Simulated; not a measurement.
# Bi2P2O8, a composed functional: a self-consistent calculation at fixed positions

Program: an electronic-structure code (development build), plane waves with its own PAW datasets. The cell matches entry 9008089 of the Crystallography Open Database, at 1.037 times its volume per atom.

## Input

Lengths are in Å, energies in eV and positions fractional. Keys for the starting density, mixing and convergence are left out.

```yaml
crystal:
  lattice:
    - [4.93876942, 0.0, 0.0]
    - [0.0, 7.14502297, 0.0]
    - [-0.52307438, 0.0, 4.73793962]
  atoms:
    - { symbol: Bi, position: [0.144, 0.0, 0.175] }
    - { symbol: Bi, position: [0.856, 0.5, 0.825] }
    - { symbol: P, position: [0.31, 0.5, 0.325] }
    - { symbol: P, position: [0.69, 0.0, 0.675] }
    - { symbol: O, position: [0.22, 0.332, 0.125] }
    - { symbol: O, position: [0.78, 0.832, 0.875] }
    - { symbol: O, position: [0.108, 0.668, 0.257] }
    - { symbol: O, position: [0.892, 0.168, 0.743] }
    - { symbol: O, position: [0.607, 0.561, 0.278] }
    - { symbol: O, position: [0.393, 0.061, 0.722] }
    - { symbol: O, position: [0.3, 0.439, 0.64] }
    - { symbol: O, position: [0.7, 0.939, 0.36] }
kpoints:
  mp_grid: { grid: [4, 3, 4], shift: [0.0, 0.0, 0.0] }
magnetization:
  spin_polarized: false
scf:
  occupations: { method: cold, width: 0.1641 }
  lower_state_search: "off"
hamiltonian:
  pseudopotentials: { kind: paw }
  xc:
    exchange: { pbe: { weight: 1.0, kappa: 0.563, mu: 0.2637 } }
    correlation: pbe
basis:
  ecutwfc: 420
```

## Result

- Free energy: -30982.2072 eV per cell, -2581.8506 eV per atom (its zero depends on the PAW datasets)
- Energy extrapolated to zero smearing: -30982.2072 eV per cell
- Valence electrons: 88
- k-points at the start of the run: 20
- Spin: not polarised

Electrons near each atom are the smooth valence density's integral over a sphere (radii in Å: Bi 1.40, P 1.39, O 0.95). The spheres may overlap, only waves up to 11 Å⁻¹ are summed, and the values aren't ionic charges.

| Atom | Electrons |
|---|---|
| Bi 1 | 12.38 |
| Bi 2 | 12.38 |
| P 3 | 9.20 |
| P 4 | 9.20 |
| O 5 | 5.85 |
| O 6 | 5.85 |
| O 7 | 5.84 |
| O 8 | 5.84 |
| O 9 | 5.79 |
| O 10 | 5.79 |
| O 11 | 5.80 |
| O 12 | 5.80 |

Long-wave Fourier components of the smooth valence density, as its integral over the cell times exp(-iG·r), in electrons:

| h k l | d, Å | Re | Im |
|---|---|---|---|
| 1 0 0 | 4.909 | 10.0 | 0.00 |
| 0 0 1 | 4.738 | 5.55 | 0.00 |
| 1 1 0 | 4.046 | -9.42 | 0.40 |
| 1 -1 0 | 4.046 | 9.42 | 0.40 |
| 0 1 1 | 3.949 | 9.47 | -2.40 |
| 0 1 -1 | 3.949 | -9.47 | 2.40 |
| 1 0 -1 | 3.613 | 26.2 | 0.00 |
| 0 2 0 | 3.572 | 26.4 | -0.03 |
| 1 0 1 | 3.236 | -5.05 | 0.00 |
| 1 1 -1 | 3.224 | -5.09 | 2.07 |
| 1 -1 -1 | 3.224 | 5.09 | 2.07 |
| 1 1 1 | 2.948 | -1.59 | -17.6 |
| 1 -1 1 | 2.948 | 1.59 | -17.6 |
| 1 2 0 | 2.889 | -3.07 | -1.54 |

This state isn't known to be the ground state.
